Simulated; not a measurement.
# RuTe6K2, r2SCAN: a self-consistent calculation at fixed positions

Program: an electronic-structure code (development build), plane waves with its own PAW datasets. The cell is a known structure type with other elements put in, at an estimated volume. It was generated, and needn't be a real material.

## Input

Lengths are in Å, energies in eV and positions fractional. Keys for the starting density, mixing and convergence are left out.

```yaml
crystal:
  lattice:
    - [0.0, 5.34129355, 5.34129355]
    - [5.34129355, 0.0, 5.34129355]
    - [5.34129355, 5.34129355, 0.0]
  atoms:
    - { symbol: Ru, position: [0.0, 0.0, 0.0] }
    - { symbol: Te, position: [0.761, 0.239, 0.239] }
    - { symbol: Te, position: [0.239, 0.761, 0.239] }
    - { symbol: Te, position: [0.239, 0.761, 0.761] }
    - { symbol: Te, position: [0.761, 0.239, 0.761] }
    - { symbol: Te, position: [0.239, 0.239, 0.761] }
    - { symbol: Te, position: [0.761, 0.761, 0.239] }
    - { symbol: K, position: [0.25, 0.25, 0.25] }
    - { symbol: K, position: [0.75, 0.75, 0.75] }
kpoints:
  mp_grid: { grid: [3, 3, 3], shift: [0.0, 0.0, 0.0] }
magnetization:
  spin_polarized: false
scf:
  occupations: { method: fermi_dirac, width: 0.0165 }
  lower_state_search: "off"
hamiltonian:
  pseudopotentials: { kind: paw }
  xc: r2scan
basis:
  ecutwfc: 500
```

## Result

- Free energy: -50945.9924 eV per cell, -5660.6658 eV per atom (its zero depends on the PAW datasets)
- Energy extrapolated to zero smearing: -50945.9867 eV per cell
- Valence electrons: 130
- k-points at the start of the run: 4
- Spin: not polarised

Electrons near each atom are the smooth valence density's integral over a sphere (radii in Å: Ru 1.40, Te 1.40, K 1.40). The spheres may overlap, only waves up to 11 Å⁻¹ are summed, and the values aren't ionic charges.

| Atom | Electrons |
|---|---|
| Ru 1 | 15.56 |
| Te 2 | 14.02 |
| Te 3 | 14.02 |
| Te 4 | 14.02 |
| Te 5 | 14.02 |
| Te 6 | 14.02 |
| Te 7 | 14.02 |
| K 8 | 7.81 |
| K 9 | 7.81 |

Long-wave Fourier components of the smooth valence density, as its integral over the cell times exp(-iG·r), in electrons:

| h k l | d, Å | Re | Im |
|---|---|---|---|
| 1 1 1 | 6.168 | 19.7 | 0.00 |
| 0 0 1 | 6.168 | 19.7 | 0.00 |
| 0 1 0 | 6.168 | 19.7 | 0.00 |
| 1 0 0 | 6.168 | 19.7 | 0.00 |
| 0 1 1 | 5.341 | 25.8 | 0.00 |
| 1 0 1 | 5.341 | 25.8 | 0.00 |
| 1 1 0 | 5.341 | 25.8 | 0.00 |
| 1 2 1 | 3.777 | 1.51 | 0.00 |
| 2 1 1 | 3.777 | 1.51 | 0.00 |
| 0 1 -1 | 3.777 | 1.51 | 0.00 |
| 1 0 -1 | 3.777 | 1.51 | 0.00 |
| 1 1 2 | 3.777 | 1.51 | 0.00 |
| 1 -1 0 | 3.777 | 1.51 | 0.00 |
| 0 1 2 | 3.221 | 9.03 | 0.00 |

This state isn't known to be the ground state.
